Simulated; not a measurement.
# Ti4Ge2, r2SCAN: a self-consistent calculation at fixed positions

Program: an electronic-structure code (development build), plane waves with its own PAW datasets. The cell is a known structure type with other elements put in, then strained and with its atoms displaced. It was generated, and needn't be a real material.

## Input

Lengths are in Å, energies in eV and positions fractional. Keys for the starting density, mixing and convergence are left out.

```yaml
crystal:
  lattice:
    - [4.276398, -0.028383, -0.020912]
    - [-2.162779, 3.68185, -0.000987]
    - [-0.025618, -0.016187, 5.201836]
  atoms:
    - { symbol: Ti, position: [0.320017, 0.67772, 0.771163] }
    - { symbol: Ti, position: [0.655546, 0.313789, 0.243511] }
    - { symbol: Ge, position: [0.329829, 0.674109, 0.243638] }
    - { symbol: Ge, position: [0.65543, 0.328447, 0.743547] }
    - { symbol: Ti, position: [0.9844, 0.01339, 0.99767] }
    - { symbol: Ti, position: [0.997813, 0.999949, 0.499553] }
kpoints:
  mp_grid: { grid: [5, 5, 4], shift: [0.0, 0.0, 0.5] }
magnetization:
  spin_polarized: false
scf:
  occupations: { method: fermi_dirac, width: 0.0497 }
  lower_state_search: "off"
hamiltonian:
  pseudopotentials: { kind: paw }
  xc: r2scan
basis:
  ecutwfc: 500
```

## Result

- Free energy: -18625.8000 eV per cell, -3104.3000 eV per atom (its zero depends on the PAW datasets)
- Energy extrapolated to zero smearing: -18625.7970 eV per cell
- Valence electrons: 76
- k-points at the start of the run: 50
- Spin: not polarised

Electrons near each atom are the smooth valence density's integral over a sphere (radii in Å: Ti 1.40, Ge 1.40). The spheres may overlap, only waves up to 11 Å⁻¹ are summed, and the values aren't ionic charges.

| Atom | Electrons |
|---|---|
| Ti 1 | 11.49 |
| Ti 2 | 11.49 |
| Ge 3 | 13.70 |
| Ge 4 | 13.68 |
| Ti 5 | 11.34 |
| Ti 6 | 11.25 |

Long-wave Fourier components of the smooth valence density, as its integral over the cell times exp(-iG·r), in electrons:

| h k l | d, Å | Re | Im |
|---|---|---|---|
| 0 0 1 | 5.202 | 1.76 | 0.04 |
| 1 -1 0 | 3.716 | -4.13 | 0.58 |
| 1 0 0 | 3.673 | -2.61 | -0.21 |
| 0 1 0 | 3.667 | -0.07 | -0.84 |
| 1 -1 -1 | 3.031 | -5.79 | 2.03 |
| 1 0 -1 | 3.017 | 3.33 | -1.02 |
| 1 -1 1 | 3.016 | 3.90 | 2.90 |
| 0 1 -1 | 3.006 | -4.45 | 1.07 |
| 0 1 1 | 2.988 | 3.35 | 0.28 |
| 1 0 1 | 2.984 | -4.51 | -0.35 |
| 0 0 2 | 2.601 | -17.8 | -0.01 |
| 2 -1 0 | 2.138 | 35.8 | 4.44 |
| 1 -1 -2 | 2.136 | 25.7 | 1.69 |
| 1 -2 0 | 2.135 | 35.7 | 2.65 |

This state isn't known to be the ground state.
